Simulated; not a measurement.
# Pb2Tl4Zr2Se8, PBE: a self-consistent calculation at fixed positions

Program: an electronic-structure code (development build), plane waves with its own PAW datasets. The cell is strained, with displaced atoms. It was generated, and needn't be a real material.

## Input

Lengths are in Å, energies in eV and positions fractional. Keys for the starting density, mixing and convergence are left out.

```yaml
crystal:
  lattice:
    - [0.024333, 8.241387, 0.003042]
    - [7.690468, -4.09785, -0.147679]
    - [2.335785, 0.004184, -6.419166]
  atoms:
    - { symbol: Pb, position: [0.629413, 0.025595, 0.70821] }
    - { symbol: Pb, position: [0.389189, 0.004503, 0.241288] }
    - { symbol: Tl, position: [0.623062, 0.494806, 0.787767] }
    - { symbol: Tl, position: [0.123628, 0.493103, 0.741293] }
    - { symbol: Tl, position: [0.363418, 0.511655, 0.214685] }
    - { symbol: Tl, position: [0.891338, 0.511921, 0.251728] }
    - { symbol: Zr, position: [0.125236, 0.014688, 0.759091] }
    - { symbol: Zr, position: [0.876325, 0.002195, 0.25698] }
    - { symbol: Se, position: [0.211647, 0.198353, 0.004361] }
    - { symbol: Se, position: [0.008585, 0.804792, 0.495788] }
    - { symbol: Se, position: [0.786212, 0.812744, 0.999644] }
    - { symbol: Se, position: [0.010531, 0.20692, 0.483062] }
    - { symbol: Se, position: [0.446015, 0.232696, 0.518101] }
    - { symbol: Se, position: [0.253812, 0.802424, 0.967663] }
    - { symbol: Se, position: [0.54974, 0.771962, 0.469496] }
    - { symbol: Se, position: [0.756311, 0.213859, 0.0169] }
kpoints:
  mp_grid: { grid: [3, 3, 3], shift: [0.5, 0.5, 0.0] }
magnetization:
  spin_polarized: false
scf:
  occupations: { method: fermi_dirac }
  lower_state_search: "off"
hamiltonian:
  pseudopotentials: { kind: paw }
  xc: pbe
basis:
  ecutwfc: 420
```

## Result

- Free energy: -121720.9895 eV per cell, -7607.5618 eV per atom (its zero depends on the PAW datasets)
- Energy extrapolated to zero smearing: -121720.9858 eV per cell
- Valence electrons: 232
- k-points at the start of the run: 14
- Spin: not polarised

Electrons near each atom are the smooth valence density's integral over a sphere (radii in Å: Pb 1.40, Tl 1.40, Zr 1.40, Se 1.40). The spheres may overlap, only waves up to 11 Å⁻¹ are summed, and the values aren't ionic charges.

| Atom | Electrons |
|---|---|
| Pb 1 | 11.95 |
| Pb 2 | 11.96 |
| Tl 3 | 11.23 |
| Tl 4 | 11.21 |
| Tl 5 | 11.25 |
| Tl 6 | 11.21 |
| Zr 7 | 10.14 |
| Zr 8 | 10.17 |
| Se 9 | 15.21 |
| Se 10 | 15.12 |
| Se 11 | 15.14 |
| Se 12 | 15.22 |
| Se 13 | 15.11 |
| Se 14 | 15.14 |
| Se 15 | 15.12 |
| Se 16 | 15.14 |

Long-wave Fourier components of the smooth valence density, as its integral over the cell times exp(-iG·r), in electrons:

| h k l | d, Å | Re | Im |
|---|---|---|---|
| 0 1 0 | 7.188 | 30.6 | -3.69 |
| 1 0 0 | 7.168 | 6.81 | -2.58 |
| 1 -1 0 | 7.132 | 11.0 | 2.05 |
| 0 0 1 | 6.374 | 2.05 | -2.48 |
| 0 1 1 | 5.948 | 2.51 | -0.79 |
| 1 0 1 | 5.251 | 5.28 | -1.67 |
| 1 -1 -1 | 5.242 | -13.2 | -1.44 |
| 1 0 -1 | 4.390 | 0.65 | 0.81 |
| 1 -1 1 | 4.378 | -1.97 | -2.32 |
| 1 1 0 | 4.153 | -3.53 | 0.40 |
| 1 -2 0 | 4.132 | 0.43 | -1.18 |
| 2 -1 0 | 4.121 | -5.35 | -0.71 |
| 1 1 1 | 4.114 | 6.18 | -0.16 |
| 1 -2 -1 | 4.096 | -3.03 | -0.69 |

This state isn't known to be the ground state.
